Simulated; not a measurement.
# Cu2Sc2O4, r2SCAN: a self-consistent calculation at fixed positions

Program: an electronic-structure code (development build), plane waves with its own PAW datasets. The cell matches entry 4000163 of the Crystallography Open Database, at 1.010 times its volume per atom.

## Input

Lengths are in Å, energies in eV and positions fractional. Keys for the starting density, mixing and convergence are left out.

```yaml
crystal:
  lattice:
    - [3.22917628, 0.0, 0.0]
    - [-1.61458814, 2.79654952, 0.0]
    - [0.0, 0.0, 11.44040706]
  atoms:
    - { symbol: Cu, position: [0.3333, 0.6667, 0.25] }
    - { symbol: Cu, position: [0.6666, 0.3333, 0.75] }
    - { symbol: Sc, position: [0.0, 0.0, 0.0] }
    - { symbol: Sc, position: [0.0, 0.0, 0.5] }
    - { symbol: O, position: [0.3333, 0.6667, 0.08955] }
    - { symbol: O, position: [0.6666, 0.3333, 0.58955] }
    - { symbol: O, position: [0.3333, 0.6667, 0.41045] }
    - { symbol: O, position: [0.6667, 0.3334, 0.91045] }
kpoints:
  mp_grid: { grid: [6, 6, 2], shift: [0.0, 0.0, 0.5] }
magnetization:
  spin_polarized: true
scf:
  occupations: { method: fermi_dirac, width: 0.1288 }
hamiltonian:
  pseudopotentials: { kind: paw }
  xc: r2scan
basis:
  ecutwfc: 500
```

## Result

- Free energy: -19828.3486 eV per cell, -2478.5436 eV per atom (its zero depends on the PAW datasets)
- Energy extrapolated to zero smearing: -19828.3486 eV per cell
- Valence electrons: 84
- k-points at the start of the run: 36
- Spin: collinear, with every site's spin moment under 0.01 μB

Electrons near each atom are the smooth valence density's integral over a sphere (radii in Å: Cu 1.40, Sc 1.40, O 0.95). The spheres may overlap, only waves up to 11 Å⁻¹ are summed, and the values aren't ionic charges.

| Atom | Electrons |
|---|---|
| Cu 1 | 18.99 |
| Cu 2 | 18.99 |
| Sc 3 | 9.88 |
| Sc 4 | 9.88 |
| O 5 | 5.80 |
| O 6 | 5.80 |
| O 7 | 5.80 |
| O 8 | 5.80 |

Long-wave Fourier components of the smooth valence density, as its integral over the cell times exp(-iG·r), in electrons:

| h k l | d, Å | Re | Im |
|---|---|---|---|
| 0 0 2 | 5.720 | -7.16 | 0.00 |
| 0 0 4 | 2.860 | 29.7 | 0.00 |
| 0 1 0 | 2.796 | -11.0 | 0.00 |
| 1 0 0 | 2.796 | -11.0 | -0.01 |
| 1 -1 0 | 2.796 | -11.0 | -0.01 |
| 0 1 1 | 2.717 | 31.8 | 0.00 |
| 0 1 -1 | 2.717 | -31.8 | 0.00 |
| 1 0 1 | 2.717 | -31.8 | -0.01 |
| 1 0 -1 | 2.717 | 31.8 | 0.01 |
| 1 -1 1 | 2.717 | 31.8 | 0.01 |
| 1 -1 -1 | 2.717 | -31.8 | -0.01 |
| 0 1 2 | 2.512 | 20.5 | 0.00 |
| 0 1 -2 | 2.512 | 20.5 | 0.00 |
| 1 0 2 | 2.512 | 20.5 | 0.01 |

This state isn't known to be the ground state.
